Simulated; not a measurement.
# PdLi2O2, r2SCAN with spin-orbit coupling: a self-consistent calculation at fixed positions

Program: an electronic-structure code (development build), plane waves with its own PAW datasets. The cell is strained, with displaced atoms. It was generated, and needn't be a real material.

## Input

Lengths are in Å, energies in eV and positions fractional. Keys for the starting density, mixing and convergence are left out.

```yaml
crystal:
  lattice:
    - [0.011596, 3.005948, 0.000565]
    - [3.77468, 0.014578, -0.017079]
    - [1.914496, 1.509375, -4.69838]
  atoms:
    - { symbol: Pd, position: [0.998217, 0.998228, 0.004006], spin: 1, spin_axis: [0.36169, 0.28515, -0.88762] }
    - { symbol: Li, position: [0.264209, 0.246583, 0.47104] }
    - { symbol: Li, position: [0.739763, 0.732122, 0.52854] }
    - { symbol: O, position: [0.638058, 0.146351, 0.720485] }
    - { symbol: O, position: [0.360745, 0.876228, 0.271241] }
kpoints:
  mp_grid: { grid: [6, 5, 4], shift: [0.5, 0.5, 0.5] }
magnetization:
  noncollinear: true
  spin_orbit: true
scf:
  occupations: { method: fermi_dirac }
hamiltonian:
  pseudopotentials: { kind: paw_fr }
  xc: r2scan
basis:
  ecutwfc: 500
```

## Result

- Free energy: -8527.5734 eV per cell, -1705.5147 eV per atom (its zero depends on the PAW datasets)
- Energy extrapolated to zero smearing: -8527.5734 eV per cell
- Valence electrons: 36
- k-points at the start of the run: 120
- Spin: spinor wavefunctions, with every site's spin moment under 0.01 μB

Electrons near each atom are the smooth valence density's integral over a sphere (radii in Å: Pd 1.40, Li 1.40, O 0.95). The spheres may overlap, only waves up to 11 Å⁻¹ are summed, and the values aren't ionic charges.

| Atom | Electrons |
|---|---|
| Pd 1 | 17.82 |
| Li 2 | 3.72 |
| Li 3 | 3.67 |
| O 4 | 5.76 |
| O 5 | 5.79 |

Long-wave Fourier components of the smooth valence density, as the integral over the cell of the density times exp(-iG·r), in electrons:

| h k l | d, Å | Re | Im |
|---|---|---|---|
| 0 0 1 | 4.690 | 8.51 | -0.42 |
| 0 1 1 | 3.513 | 18.5 | -0.49 |
| 0 1 0 | 3.491 | 19.0 | -0.34 |
| 1 0 0 | 2.863 | 5.34 | 0.11 |
| 1 0 1 | 2.862 | 5.16 | -0.33 |
| 0 1 2 | 2.419 | 3.82 | -0.17 |
| 0 1 -1 | 2.397 | 3.64 | 1.02 |
| 1 1 1 | 2.360 | 5.13 | 0.47 |
| 0 0 2 | 2.345 | 5.40 | -0.83 |
| 1 -1 0 | 2.343 | 5.11 | -0.82 |
| 1 0 -1 | 2.167 | 15.1 | 0.17 |
| 1 0 2 | 2.167 | 15.2 | -0.02 |
| 1 1 2 | 2.113 | 6.22 | -0.41 |
| 1 1 0 | 2.104 | 5.96 | -0.06 |

This state isn't known to be the ground state.
